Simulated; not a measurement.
# Pt8Na4, r2SCAN: a self-consistent calculation at fixed positions

Program: an electronic-structure code (development build), plane waves with its own PAW datasets. The cell is a known structure type with other elements put in, at an estimated volume, with no exact symmetry. It was generated, and needn't be a real material.

## Input

Lengths are in Å, energies in eV and positions fractional. Keys for the starting density, mixing and convergence are left out.

```yaml
crystal:
  lattice:
    - [-3.8569647, 7.56928408, 3.85925282]
    - [3.82339256, -0.00780068, 3.84128305]
    - [3.80710777, 3.75547152, 0.00848411]
  atoms:
    - { symbol: Pt, position: [0.252554, 0.741688, 0.492416] }
    - { symbol: Pt, position: [0.738688, 0.257325, 0.5017] }
    - { symbol: Pt, position: [0.998104, 0.501143, 0.500903] }
    - { symbol: Pt, position: [0.495745, 0.984202, 0.494536] }
    - { symbol: Pt, position: [0.24847, 0.750058, 0.001095] }
    - { symbol: Pt, position: [0.752192, 0.248273, 0.003693] }
    - { symbol: Pt, position: [0.247984, 0.239828, 0.491724] }
    - { symbol: Pt, position: [0.750363, 0.742878, 0.498973] }
    - { symbol: Na, position: [0.06368, 0.199285, 0.124416] }
    - { symbol: Na, position: [0.561548, 0.687553, 0.129957] }
    - { symbol: Na, position: [0.429658, 0.324454, 0.872954] }
    - { symbol: Na, position: [0.935096, 0.820295, 0.87288] }
kpoints:
  mp_grid: { grid: [2, 4, 4], shift: [0.5, 0.5, 0.5] }
magnetization:
  spin_polarized: false
scf:
  occupations: { method: fermi_dirac }
  lower_state_search: "off"
hamiltonian:
  pseudopotentials: { kind: paw }
  xc: r2scan
basis:
  ecutwfc: 500
```

## Result

- Free energy: -106253.8399 eV per cell, -8854.4867 eV per atom (its zero depends on the PAW datasets)
- Energy extrapolated to zero smearing: -106253.7770 eV per cell
- Valence electrons: 180
- k-points at the start of the run: 16
- Spin: not polarised

Electrons near each atom are the smooth valence density's integral over a sphere (radii in Å: Pt 1.40, Na 1.40). The spheres may overlap, only waves up to 11 Å⁻¹ are summed, and the values aren't ionic charges.

| Atom | Electrons |
|---|---|
| Pt 1 | 17.05 |
| Pt 2 | 17.01 |
| Pt 3 | 17.01 |
| Pt 4 | 17.02 |
| Pt 5 | 17.04 |
| Pt 6 | 17.03 |
| Pt 7 | 17.03 |
| Pt 8 | 17.04 |
| Na 9 | 8.33 |
| Na 10 | 8.34 |
| Na 11 | 8.34 |
| Na 12 | 8.33 |

Long-wave Fourier components of the smooth valence density, as its integral over the cell times exp(-iG·r), in electrons:

| h k l | d, Å | Re | Im |
|---|---|---|---|
| 1 0 0 | 8.843 | -0.74 | -0.66 |
| 0 1 0 | 4.621 | -1.77 | 1.43 |
| 0 1 1 | 4.598 | 0.92 | -2.06 |
| 1 0 1 | 4.546 | 0.48 | 0.74 |
| 2 0 0 | 4.422 | -35.5 | 0.02 |
| 1 -1 0 | 4.408 | -34.1 | 0.34 |
| 1 1 1 | 4.395 | 34.2 | 3.78 |
| 0 0 1 | 4.382 | -35.0 | -2.17 |
| 1 1 0 | 3.841 | 0.01 | -2.37 |
| 1 -1 -1 | 3.824 | 0.25 | 0.97 |
| 2 0 1 | 3.772 | -1.42 | 2.01 |
| 1 0 -1 | 3.507 | 2.30 | -0.84 |
| 2 -1 0 | 3.499 | 2.44 | -1.12 |
| 2 1 1 | 3.496 | 2.20 | -1.35 |

This state isn't known to be the ground state.
